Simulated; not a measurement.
# Al5P5Mn4W2Sn2, PBE: a self-consistent calculation at fixed positions

Program: an electronic-structure code (development build), plane waves with its own PAW datasets. The cell is a stack of two films. It was generated, and needn't be a real material.

## Input

Lengths are in Å, energies in eV and positions fractional. Keys for the starting density, mixing and convergence are left out.

```yaml
crystal:
  lattice:
    - [4.300954, -0.024914, -0.048809]
    - [2.172054, -3.653945, 0.020658]
    - [-0.266416, -0.284015, 22.241744]
  atoms:
    - { symbol: Al, position: [0.514295, 0.696806, 0.056998] }
    - { symbol: Al, position: [0.889696, 0.996787, 0.161341] }
    - { symbol: Al, position: [0.188252, 0.383249, 0.281694] }
    - { symbol: Al, position: [0.463133, 0.658192, 0.397942] }
    - { symbol: Al, position: [0.866739, 0.019539, 0.518705] }
    - { symbol: P, position: [0.831049, 0.03283, 0.074976] }
    - { symbol: P, position: [0.178298, 0.313624, 0.183829] }
    - { symbol: P, position: [0.526277, 0.632327, 0.307925] }
    - { symbol: P, position: [0.780675, 0.040826, 0.42558] }
    - { symbol: P, position: [0.143326, 0.343578, 0.54985] }
    - { symbol: Mn, position: [0.753412, 0.80976, 0.774123] }
    - { symbol: Mn, position: [0.99579, 0.177781, 0.964376] }
    - { symbol: Mn, position: [0.138215, 0.079162, 0.69429] }
    - { symbol: Mn, position: [0.365437, 0.528276, 0.873717] }
    - { symbol: W, position: [0.375066, 0.45685, 0.733771] }
    - { symbol: W, position: [0.776606, 0.796176, 0.915711] }
    - { symbol: Sn, position: [0.703498, 0.800883, 0.641619] }
    - { symbol: Sn, position: [0.107794, 0.117729, 0.829275] }
kpoints:
  mp_grid: { grid: [5, 5, 1], shift: [0.5, 0.5, 0.5] }
magnetization:
  spin_polarized: false
scf:
  occupations: { method: fermi_dirac }
  lower_state_search: "off"
hamiltonian:
  pseudopotentials: { kind: paw }
  xc: pbe
basis:
  ecutwfc: 420
```

## Result

- Free energy: -54871.8995 eV per cell, -3048.4389 eV per atom (its zero depends on the PAW datasets)
- Energy extrapolated to zero smearing: -54871.6691 eV per cell
- Valence electrons: 156
- k-points at the start of the run: 13
- Spin: not polarised

Electrons near each atom are the smooth valence density's integral over a sphere (radii in Å: Al 1.40, P 1.39, Mn 1.40, W 1.40, Sn 1.40). The spheres may overlap, only waves up to 11 Å⁻¹ are summed, and the values aren't ionic charges.

| Atom | Electrons |
|---|---|
| Al 1 | 1.96 |
| Al 2 | 2.64 |
| Al 3 | 2.26 |
| Al 4 | 2.45 |
| Al 5 | 2.37 |
| P 6 | 4.88 |
| P 7 | 4.70 |
| P 8 | 4.83 |
| P 9 | 4.76 |
| P 10 | 4.42 |
| Mn 11 | 14.72 |
| Mn 12 | 14.41 |
| Mn 13 | 14.83 |
| Mn 14 | 14.83 |
| W 15 | 12.44 |
| W 16 | 12.35 |
| Sn 17 | 12.31 |
| Sn 18 | 12.52 |

Long-wave Fourier components of the smooth valence density, as its integral over the cell times exp(-iG·r), in electrons:

| h k l | d, Å | Re | Im |
|---|---|---|---|
| 0 0 1 | 22.232 | 24.5 | 66.5 |
| 0 0 2 | 11.116 | -24.3 | 18.6 |
| 0 0 3 | 7.411 | 4.96 | 0.82 |
| 0 0 4 | 5.558 | -3.13 | 19.0 |
| 0 0 5 | 4.446 | -12.7 | 5.11 |
| 1 1 0 | 3.722 | -4.90 | -5.51 |
| 0 0 6 | 3.705 | -1.40 | -0.18 |
| 1 0 0 | 3.683 | 13.3 | 1.12 |
| 1 1 -1 | 3.676 | 7.77 | 5.19 |
| 1 1 1 | 3.667 | 11.1 | -10.1 |
| 1 0 -1 | 3.653 | 7.01 | -5.15 |
| 0 1 0 | 3.640 | 13.2 | 2.78 |
| 1 0 1 | 3.614 | 14.2 | 3.46 |
| 0 1 1 | 3.607 | -8.18 | 2.88 |

This state isn't known to be the ground state.
